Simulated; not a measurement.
# Yb3Pd3Tl3, PBE: a self-consistent calculation at fixed positions

Program: an electronic-structure code (development build), plane waves with its own PAW datasets. The cell matches entry 1523615 of the Crystallography Open Database, at 0.986 times its volume per atom.

## Input

Lengths are in Å, energies in eV and positions fractional. Keys for the starting density, mixing and convergence are left out.

```yaml
crystal:
  lattice:
    - [3.84121, 6.65317, 0.0]
    - [-3.84121, 6.65317, 0.0]
    - [0.0, 0.0, 3.880522]
  atoms:
    - { symbol: Yb, position: [0.585, 0.415, 0.5] }
    - { symbol: Yb, position: [0.415, 0.0, 0.5] }
    - { symbol: Yb, position: [0.0, 0.585, 0.5] }
    - { symbol: Pd, position: [0.0, 0.0, 0.5] }
    - { symbol: Pd, position: [0.3333, 0.3334, 0.0] }
    - { symbol: Pd, position: [0.6667, 0.6666, 0.0] }
    - { symbol: Tl, position: [0.245, 0.755, 0.0] }
    - { symbol: Tl, position: [0.755, 0.0, 0.0] }
    - { symbol: Tl, position: [0.0, 0.245, 0.0] }
kpoints:
  mp_grid: { grid: [3, 3, 5], shift: [0.0, 0.0, 0.5] }
magnetization:
  spin_polarized: false
scf:
  occupations: { method: fermi_dirac }
  lower_state_search: "off"
hamiltonian:
  pseudopotentials: { kind: paw }
  xc: pbe
basis:
  ecutwfc: 420
```

## Result

- Free energy: -96641.0187 eV per cell, -10737.8910 eV per atom (its zero depends on the PAW datasets)
- Energy extrapolated to zero smearing: -96640.8159 eV per cell
- Valence electrons: 165
- k-points at the start of the run: 12
- Spin: not polarised

Electrons near each atom are the smooth valence density's integral over a sphere (radii in Å: Yb 1.40, Pd 1.40, Tl 1.40). The spheres may overlap, only waves up to 11 Å⁻¹ are summed, and the values aren't ionic charges.

| Atom | Electrons |
|---|---|
| Yb 1 | 22.03 |
| Yb 2 | 22.03 |
| Yb 3 | 22.03 |
| Pd 4 | 17.51 |
| Pd 5 | 17.31 |
| Pd 6 | 17.31 |
| Tl 7 | 11.45 |
| Tl 8 | 11.45 |
| Tl 9 | 11.45 |

Long-wave Fourier components of the smooth valence density, as its integral over the cell times exp(-iG·r), in electrons:

| h k l | d, Å | Re | Im |
|---|---|---|---|
| 0 1 0 | 6.653 | -3.83 | 0.00 |
| 1 0 0 | 6.653 | -3.81 | 0.00 |
| 1 1 0 | 6.653 | -3.81 | 0.00 |
| 0 0 1 | 3.881 | -16.0 | 0.00 |
| 1 -1 0 | 3.841 | 10.0 | -18.5 |
| 1 2 0 | 3.841 | 10.0 | -18.5 |
| 2 1 0 | 3.841 | 10.0 | 18.5 |
| 0 1 1 | 3.352 | -4.58 | 0.00 |
| 0 1 -1 | 3.352 | -4.58 | 0.00 |
| 1 0 1 | 3.352 | -4.57 | 0.00 |
| 1 0 -1 | 3.352 | -4.57 | 0.00 |
| 1 1 1 | 3.352 | -4.57 | 0.00 |
| 1 1 -1 | 3.352 | -4.57 | 0.00 |
| 0 2 0 | 3.327 | 26.5 | 0.00 |

This state isn't known to be the ground state.
